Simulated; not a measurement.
# Si4As8, a composed functional: a self-consistent calculation at fixed positions

Program: an electronic-structure code (development build), plane waves with its own PAW datasets. The cell is a slab in vacuum. It was generated, and needn't be a real material.

## Input

Lengths are in Å, energies in eV and positions fractional. Keys for the starting density, mixing and convergence are left out.

```yaml
crystal:
  lattice:
    - [6.173438, 0.0, 0.0]
    - [0.024764, 6.195166, 0.0]
    - [0.0, 0.0, 18.49346]
  atoms:
    - { symbol: Si, position: [0.006008, 0.988708, 0.24763] }
    - { symbol: Si, position: [0.477172, 0.990414, 0.084559] }
    - { symbol: Si, position: [0.003104, 0.492713, 0.08015] }
    - { symbol: Si, position: [0.526693, 0.519842, 0.23806] }
    - { symbol: As, position: [0.399119, 0.38372, 0.132921] }
    - { symbol: As, position: [0.841433, 0.607234, 0.214207] }
    - { symbol: As, position: [0.633327, 0.130071, 0.292196] }
    - { symbol: As, position: [0.102957, 0.894522, 0.05783] }
    - { symbol: As, position: [0.637362, 0.618569, 0.054103] }
    - { symbol: As, position: [0.124266, 0.391098, 0.289558] }
    - { symbol: As, position: [0.359689, 0.878975, 0.220761] }
    - { symbol: As, position: [0.857115, 0.149206, 0.122522] }
kpoints:
  mp_grid: { grid: [3, 3, 1], shift: [0.5, 0.0, 0.0] }
magnetization:
  spin_polarized: false
scf:
  occupations: { method: fermi_dirac, width: 0.0137 }
  lower_state_search: "off"
hamiltonian:
  pseudopotentials: { kind: paw }
  xc: { exchange: rpbe, correlation: lda }
basis:
  ecutwfc: 420
```

## Result

- Free energy: -41798.0959 eV per cell, -3483.1747 eV per atom (its zero depends on the PAW datasets)
- Energy extrapolated to zero smearing: -41798.0934 eV per cell
- Valence electrons: 136
- k-points at the start of the run: 5
- Spin: not polarised

Electrons near each atom are the smooth valence density's integral over a sphere (radii in Å: Si 1.40, As 1.40). The spheres may overlap, only waves up to 11 Å⁻¹ are summed, and the values aren't ionic charges.

| Atom | Electrons |
|---|---|
| Si 1 | 3.21 |
| Si 2 | 3.17 |
| Si 3 | 3.21 |
| Si 4 | 3.82 |
| As 5 | 14.16 |
| As 6 | 14.32 |
| As 7 | 13.84 |
| As 8 | 14.03 |
| As 9 | 14.04 |
| As 10 | 13.82 |
| As 11 | 14.12 |
| As 12 | 14.07 |

Long-wave Fourier components of the smooth valence density, as its integral over the cell times exp(-iG·r), in electrons:

| h k l | d, Å | Re | Im |
|---|---|---|---|
| 0 0 1 | 18.494 | 53.8 | -101 |
| 0 0 2 | 9.247 | -33.5 | -50.6 |
| 0 1 0 | 6.195 | -3.34 | -2.41 |
| 1 0 0 | 6.173 | -1.09 | 6.00 |
| 0 0 3 | 6.165 | -4.03 | -0.12 |
| 0 1 1 | 5.874 | -9.03 | 14.0 |
| 0 1 -1 | 5.874 | 6.95 | 7.61 |
| 1 0 1 | 5.856 | 3.82 | 6.17 |
| 1 0 -1 | 5.856 | -2.80 | 2.18 |
| 0 1 2 | 5.147 | 10.0 | 14.6 |
| 0 1 -2 | 5.147 | -4.48 | 10.5 |
| 1 0 2 | 5.134 | 7.02 | 2.55 |
| 1 0 -2 | 5.134 | -0.52 | 0.60 |
| 0 0 4 | 4.623 | 11.5 | -28.9 |

This state isn't known to be the ground state.
